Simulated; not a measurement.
# GeTl2Cl6, r2SCAN: a self-consistent calculation at fixed positions

Program: an electronic-structure code (development build), plane waves with its own PAW datasets. The cell is a known structure type with other elements put in, then strained and with its atoms displaced. It was generated, and needn't be a real material.

## Input

Lengths are in Å, energies in eV and positions fractional. Keys for the starting density, mixing and convergence are left out.

```yaml
crystal:
  lattice:
    - [0.203633, 4.99644, 5.068243]
    - [5.076883, 0.146607, 5.125269]
    - [5.15503, 5.131614, 0.06846]
  atoms:
    - { symbol: Ge, position: [0.042805, 0.026453, 0.960067] }
    - { symbol: Tl, position: [0.246742, 0.251728, 0.252434] }
    - { symbol: Tl, position: [0.754222, 0.77385, 0.721097] }
    - { symbol: Cl, position: [0.785212, 0.226432, 0.23217] }
    - { symbol: Cl, position: [0.238561, 0.774245, 0.25101] }
    - { symbol: Cl, position: [0.220664, 0.775665, 0.769309] }
    - { symbol: Cl, position: [0.710845, 0.257916, 0.780894] }
    - { symbol: Cl, position: [0.222855, 0.290586, 0.750779] }
    - { symbol: Cl, position: [0.778264, 0.781085, 0.228612] }
kpoints:
  mp_grid: { grid: [3, 3, 3], shift: [0.0, 0.5, 0.0] }
magnetization:
  spin_polarized: false
scf:
  occupations: { method: fermi_dirac }
  lower_state_search: "off"
hamiltonian:
  pseudopotentials: { kind: paw }
  xc: r2scan
basis:
  ecutwfc: 500
```

## Result

- Free energy: -33730.1813 eV per cell, -3747.7979 eV per atom (its zero depends on the PAW datasets)
- Energy extrapolated to zero smearing: -33730.1809 eV per cell
- Valence electrons: 82
- k-points at the start of the run: 14
- Spin: not polarised

Electrons near each atom are the smooth valence density's integral over a sphere (radii in Å: Ge 1.40, Tl 1.40, Cl 1.28). The spheres may overlap, only waves up to 11 Å⁻¹ are summed, and the values aren't ionic charges.

| Atom | Electrons |
|---|---|
| Ge 1 | 12.80 |
| Tl 2 | 11.08 |
| Tl 3 | 11.08 |
| Cl 4 | 6.19 |
| Cl 5 | 6.17 |
| Cl 6 | 6.19 |
| Cl 7 | 6.14 |
| Cl 8 | 6.19 |
| Cl 9 | 6.17 |

Long-wave Fourier components of the smooth valence density, as its integral over the cell times exp(-iG·r), in electrons:

| h k l | d, Å | Re | Im |
|---|---|---|---|
| 1 1 1 | 5.960 | 13.3 | -2.27 |
| 0 0 1 | 5.854 | 13.0 | 2.55 |
| 0 1 0 | 5.730 | 15.5 | -2.08 |
| 1 0 0 | 5.645 | 15.5 | -3.13 |
| 1 1 0 | 5.061 | 2.05 | -0.48 |
| 0 1 1 | 5.007 | 2.77 | -2.86 |
| 1 0 1 | 4.985 | 2.63 | -2.04 |
| 1 1 2 | 3.636 | 17.9 | 2.70 |
| 1 2 1 | 3.605 | 17.9 | -2.47 |
| 2 1 1 | 3.554 | 17.1 | -4.61 |
| 0 1 -1 | 3.549 | 16.8 | -4.32 |
| 1 0 -1 | 3.516 | 16.5 | -3.61 |
| 1 -1 0 | 3.437 | 17.8 | -0.12 |
| 1 2 2 | 3.091 | 6.42 | -0.82 |

This state isn't known to be the ground state.
